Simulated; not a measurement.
# Mg6Sb6Ba3, a composed functional: a self-consistent calculation at fixed positions

Program: an electronic-structure code (development build), plane waves with its own PAW datasets. The cell is a slab in vacuum. It was generated, and needn't be a real material.

## Input

Lengths are in Å, energies in eV and positions fractional. Keys for the starting density, mixing and convergence are left out.

```yaml
crystal:
  lattice:
    - [4.905207, 0.0, 0.0]
    - [-2.654864, -9.071798, 0.0]
    - [0.0, 0.0, 23.293031]
  atoms:
    - { symbol: Mg, position: [0.702649, 0.45735, 0.150952] }
    - { symbol: Mg, position: [0.094677, 0.235471, 0.304716] }
    - { symbol: Mg, position: [0.393881, 0.022447, 0.458613] }
    - { symbol: Mg, position: [0.6607, 0.380134, 0.002476] }
    - { symbol: Mg, position: [0.10062, 0.162882, 0.155594] }
    - { symbol: Mg, position: [0.434089, 0.920887, 0.320176] }
    - { symbol: Sb, position: [0.50564, 0.141647, 0.093703] }
    - { symbol: Sb, position: [0.928369, 0.933322, 0.254462] }
    - { symbol: Sb, position: [0.277349, 0.706635, 0.405924] }
    - { symbol: Sb, position: [0.842918, 0.672048, 0.058064] }
    - { symbol: Sb, position: [0.095606, 0.439495, 0.236823] }
    - { symbol: Sb, position: [0.56322, 0.272553, 0.383096] }
    - { symbol: Ba, position: [0.335306, 0.805292, 0.150598] }
    - { symbol: Ba, position: [0.723966, 0.575368, 0.314212] }
    - { symbol: Ba, position: [0.090026, 0.377315, 0.460991] }
kpoints:
  mp_grid: { grid: [4, 2, 1], shift: [0.0, 0.5, 0.0] }
magnetization:
  spin_polarized: false
scf:
  occupations: { method: fermi_dirac }
  lower_state_search: "off"
hamiltonian:
  pseudopotentials: { kind: paw }
  xc:
    exchange: { pbe: { weight: 1.0, kappa: 0.842, mu: 0.2315 } }
    correlation: lda
basis:
  ecutwfc: 420
```

## Result

- Free energy: -69035.8711 eV per cell, -4602.3914 eV per atom (its zero depends on the PAW datasets)
- Energy extrapolated to zero smearing: -69035.7630 eV per cell
- Valence electrons: 180
- k-points at the start of the run: 4
- Spin: not polarised

Electrons near each atom are the smooth valence density's integral over a sphere (radii in Å: Mg 1.40, Sb 1.40, Ba 1.40). The spheres may overlap, only waves up to 11 Å⁻¹ are summed, and the values aren't ionic charges.

| Atom | Electrons |
|---|---|
| Mg 1 | 8.80 |
| Mg 2 | 8.97 |
| Mg 3 | 8.74 |
| Mg 4 | 8.69 |
| Mg 5 | 8.89 |
| Mg 6 | 8.84 |
| Sb 7 | 13.24 |
| Sb 8 | 13.25 |
| Sb 9 | 13.20 |
| Sb 10 | 13.10 |
| Sb 11 | 13.36 |
| Sb 12 | 13.33 |
| Ba 13 | 7.38 |
| Ba 14 | 7.46 |
| Ba 15 | 7.42 |

Long-wave Fourier components of the smooth valence density, as its integral over the cell times exp(-iG·r), in electrons:

| h k l | d, Å | Re | Im |
|---|---|---|---|
| 0 0 1 | 23.293 | 0.24 | -118 |
| 0 0 2 | 11.646 | -8.84 | 5.48 |
| 0 1 0 | 9.072 | -7.08 | -15.2 |
| 0 1 1 | 8.453 | -15.5 | -0.01 |
| 0 1 -1 | 8.453 | 0.95 | -0.05 |
| 0 0 3 | 7.764 | 7.92 | -33.1 |
| 0 1 2 | 7.157 | -8.75 | -2.10 |
| 0 1 -2 | 7.157 | -5.88 | 0.30 |
| 0 1 3 | 5.899 | -8.45 | 6.35 |
| 0 1 -3 | 5.899 | -6.47 | 4.00 |
| 0 0 4 | 5.823 | -6.54 | -3.22 |
| 0 1 4 | 4.901 | 0.43 | -3.56 |
| 0 1 -4 | 4.901 | -11.2 | 9.50 |
| 1 -1 0 | 4.761 | -16.9 | -25.8 |

This state isn't known to be the ground state.
